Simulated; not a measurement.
# Cs2CaCl6, PBEsol: a self-consistent calculation at fixed positions

Program: an electronic-structure code (development build), plane waves with its own PAW datasets. The cell is a known structure type with other elements put in, at an estimated volume. It was generated, and needn't be a real material.

## Input

Lengths are in Å, energies in eV and positions fractional. Keys for the starting density, mixing and convergence are left out.

```yaml
crystal:
  lattice:
    - [0.0, 5.139413, 5.139413]
    - [5.139413, 0.0, 5.139413]
    - [5.139413, 5.139413, 0.0]
  atoms:
    - { symbol: Cs, position: [0.25, 0.25, 0.25] }
    - { symbol: Cs, position: [0.75, 0.75, 0.75] }
    - { symbol: Ca, position: [0.0, 0.0, 0.0] }
    - { symbol: Cl, position: [0.7669, 0.2331, 0.2331] }
    - { symbol: Cl, position: [0.2331, 0.7669, 0.2331] }
    - { symbol: Cl, position: [0.2331, 0.7669, 0.7669] }
    - { symbol: Cl, position: [0.7669, 0.2331, 0.7669] }
    - { symbol: Cl, position: [0.2331, 0.2331, 0.7669] }
    - { symbol: Cl, position: [0.7669, 0.7669, 0.2331] }
kpoints:
  mp_grid: { grid: [3, 3, 3], shift: [0.0, 0.0, 0.0] }
magnetization:
  spin_polarized: false
scf:
  occupations: { method: fermi_dirac }
  lower_state_search: "off"
hamiltonian:
  pseudopotentials: { kind: paw }
  xc: pbesol
total_charge: -1
basis:
  ecutwfc: 420
```

## Result

- Free energy: -19340.1620 eV per cell, -2148.9069 eV per atom (its zero depends on the PAW datasets)
- Energy extrapolated to zero smearing: -19340.0269 eV per cell
- Valence electrons: 71
- k-points at the start of the run: 4
- Spin: not polarised

Electrons near each atom are the smooth valence density's integral over a sphere (radii in Å: Cs 1.40, Ca 1.40, Cl 1.28). The spheres may overlap, only waves up to 11 Å⁻¹ are summed, and the values aren't ionic charges.

| Atom | Electrons |
|---|---|
| Cs 1 | 6.70 |
| Cs 2 | 6.70 |
| Ca 3 | 9.24 |
| Cl 4 | 6.23 |
| Cl 5 | 6.23 |
| Cl 6 | 6.23 |
| Cl 7 | 6.23 |
| Cl 8 | 6.23 |
| Cl 9 | 6.23 |

Long-wave Fourier components of the smooth valence density, as its integral over the cell times exp(-iG·r), in electrons:

| h k l | d, Å | Re | Im |
|---|---|---|---|
| 0 0 1 | 5.934 | 12.1 | 0.00 |
| 0 1 0 | 5.934 | 12.1 | 0.00 |
| 1 0 0 | 5.934 | 12.1 | 0.00 |
| 1 1 1 | 5.934 | 12.1 | 0.00 |
| 0 1 1 | 5.139 | 7.64 | 0.00 |
| 1 0 1 | 5.139 | 7.64 | 0.00 |
| 1 1 0 | 5.139 | 7.64 | 0.00 |
| 1 2 1 | 3.634 | 6.37 | 0.00 |
| 2 1 1 | 3.634 | 6.37 | 0.00 |
| 0 1 -1 | 3.634 | 6.37 | 0.00 |
| 1 0 -1 | 3.634 | 6.37 | 0.00 |
| 1 1 2 | 3.634 | 6.37 | 0.00 |
| 1 -1 0 | 3.634 | 6.37 | 0.00 |
| 0 1 2 | 3.099 | 5.06 | 0.00 |

This state isn't known to be the ground state.
